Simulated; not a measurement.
# S2TaPd4Sn2Mn2, a composed functional: a self-consistent calculation at fixed positions

Program: an electronic-structure code (development build), plane waves with its own PAW datasets. The cell is a stack of two films. It was generated, and needn't be a real material.

## Input

Lengths are in Å, energies in eV and positions fractional. Keys for the starting density, mixing and convergence are left out.

```yaml
crystal:
  lattice:
    - [3.811538, -0.012272, 0.021886]
    - [-1.916397, 3.314354, -0.011878]
    - [0.080166, -0.003953, 13.952094]
  atoms:
    - { symbol: S, position: [0.006315, 0.624847, 0.074797] }
    - { symbol: S, position: [0.342989, 0.292424, 0.228709] }
    - { symbol: Ta, position: [0.685045, 0.961972, 0.152631] }
    - { symbol: Pd, position: [0.355642, 0.968679, 0.604914] }
    - { symbol: Pd, position: [0.683861, 0.636104, 0.945359] }
    - { symbol: Sn, position: [0.353012, 0.962452, 0.351999] }
    - { symbol: Sn, position: [0.686606, 0.627107, 0.692601] }
    - { symbol: Mn, position: [0.017859, 0.293317, 0.520117] }
    - { symbol: Mn, position: [0.365603, 0.967743, 0.861867] }
    - { symbol: Pd, position: [0.68246, 0.633328, 0.439422] }
    - { symbol: Pd, position: [0.011273, 0.291677, 0.774232] }
kpoints:
  mp_grid: { grid: [6, 5, 2], shift: [0.0, 0.0, 0.5] }
magnetization:
  spin_polarized: false
scf:
  occupations: { method: fermi_dirac, width: 0.0431 }
  lower_state_search: "off"
hamiltonian:
  pseudopotentials: { kind: paw }
  xc: { exchange: { rpbe: 0.74, pbe: 0.26 }, correlation: pbe }
basis:
  ecutwfc: 420
```

## Result

- Free energy: -59524.7180 eV per cell, -5411.3380 eV per atom (its zero depends on the PAW datasets)
- Energy extrapolated to zero smearing: -59524.6593 eV per cell
- Valence electrons: 155
- k-points at the start of the run: 30
- Spin: not polarised

Electrons near each atom are the smooth valence density's integral over a sphere (radii in Å: S 1.32, Ta 1.40, Pd 1.40, Sn 1.40, Mn 1.40). The spheres may overlap, only waves up to 11 Å⁻¹ are summed, and the values aren't ionic charges.

| Atom | Electrons |
|---|---|
| S 1 | 5.78 |
| S 2 | 5.94 |
| Ta 3 | 11.44 |
| Pd 4 | 17.71 |
| Pd 5 | 17.46 |
| Sn 6 | 12.76 |
| Sn 7 | 12.77 |
| Mn 8 | 14.71 |
| Mn 9 | 14.59 |
| Pd 10 | 17.74 |
| Pd 11 | 17.74 |

Long-wave Fourier components of the smooth valence density, as its integral over the cell times exp(-iG·r), in electrons:

| h k l | d, Å | Re | Im |
|---|---|---|---|
| 0 0 1 | 13.951 | -15.9 | 23.9 |
| 0 0 2 | 6.976 | 5.67 | 8.69 |
| 0 0 3 | 4.651 | -12.3 | -0.88 |
| 0 0 4 | 3.488 | -9.02 | 10.4 |
| 1 -1 0 | 3.312 | 2.27 | -3.71 |
| 0 1 0 | 3.308 | 6.83 | 9.96 |
| 1 0 0 | 3.293 | -12.0 | 7.77 |
| 1 -1 1 | 3.230 | 1.06 | -3.33 |
| 0 1 -1 | 3.219 | -6.63 | 11.3 |
| 0 1 1 | 3.219 | 4.46 | 3.33 |
| 1 -1 -1 | 3.215 | 3.31 | 3.15 |
| 1 0 1 | 3.212 | 1.03 | 15.4 |
| 1 0 -1 | 3.198 | -5.81 | 1.09 |
| 1 -1 2 | 3.004 | 19.1 | -0.08 |

This state isn't known to be the ground state.
